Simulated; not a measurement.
# ThCl6Cs2, r2SCAN: a self-consistent calculation at fixed positions

Program: an electronic-structure code (development build), plane waves with its own PAW datasets. The cell is strained, with displaced atoms. It was generated, and needn't be a real material.

## Input

Lengths are in Å, energies in eV and positions fractional. Keys for the starting density, mixing and convergence are left out.

```yaml
crystal:
  lattice:
    - [7.504268, -0.063681, 0.012906]
    - [-3.807283, 6.623435, -0.076646]
    - [0.010235, -0.064275, 5.912742]
  atoms:
    - { symbol: Th, position: [0.995097, 0.010009, 0.033239] }
    - { symbol: Cl, position: [0.180542, 0.816913, 0.278019] }
    - { symbol: Cl, position: [0.17859, 0.350247, 0.260097] }
    - { symbol: Cl, position: [0.638622, 0.809586, 0.244917] }
    - { symbol: Cl, position: [0.820074, 0.16616, 0.743627] }
    - { symbol: Cl, position: [0.360536, 0.170768, 0.749691] }
    - { symbol: Cl, position: [0.808717, 0.637521, 0.741537] }
    - { symbol: Cs, position: [0.333454, 0.652228, 0.762752] }
    - { symbol: Cs, position: [0.690856, 0.339845, 0.270824] }
kpoints:
  mp_grid: { grid: [3, 3, 3], shift: [0.0, 0.0, 0.0] }
magnetization:
  spin_polarized: false
scf:
  occupations: { method: tetrahedron }
  lower_state_search: "off"
hamiltonian:
  pseudopotentials: { kind: paw }
  xc: r2scan
basis:
  ecutwfc: 500
```

## Result

- Free energy: -31139.1551 eV per cell, -3459.9061 eV per atom (its zero depends on the PAW datasets)
- Valence electrons: 72
- k-points at the start of the run: 14
- Spin: not polarised

Electrons near each atom are the smooth valence density's integral over a sphere (radii in Å: Th 1.40, Cl 1.28, Cs 1.40). The spheres may overlap, only waves up to 11 Å⁻¹ are summed, and the values aren't ionic charges.

| Atom | Electrons |
|---|---|
| Th 1 | 8.38 |
| Cl 2 | 6.21 |
| Cl 3 | 6.28 |
| Cl 4 | 6.26 |
| Cl 5 | 6.23 |
| Cl 6 | 6.20 |
| Cl 7 | 6.21 |
| Cs 8 | 6.68 |
| Cs 9 | 6.68 |

Long-wave Fourier components of the smooth valence density, as its integral over the cell times exp(-iG·r), in electrons:

| h k l | d, Å | Re | Im |
|---|---|---|---|
| 0 1 0 | 6.590 | 4.45 | -0.38 |
| 1 -1 0 | 6.568 | 5.42 | 1.49 |
| 1 0 0 | 6.474 | 5.14 | 0.90 |
| 0 0 1 | 5.912 | 6.08 | -1.44 |
| 0 1 -1 | 4.448 | 4.73 | 0.91 |
| 1 -1 1 | 4.424 | 8.73 | 1.66 |
| 1 0 -1 | 4.383 | 7.09 | 2.44 |
| 1 -1 -1 | 4.365 | 5.35 | 2.68 |
| 0 1 1 | 4.354 | 8.12 | -0.80 |
| 1 0 1 | 4.349 | 3.91 | -2.35 |
| 1 -2 0 | 3.819 | 5.13 | 0.04 |
| 1 1 0 | 3.764 | 5.36 | -1.43 |
| 2 -1 0 | 3.752 | 5.11 | 0.61 |
| 0 2 0 | 3.295 | -9.93 | -1.99 |

This state isn't known to be the ground state.
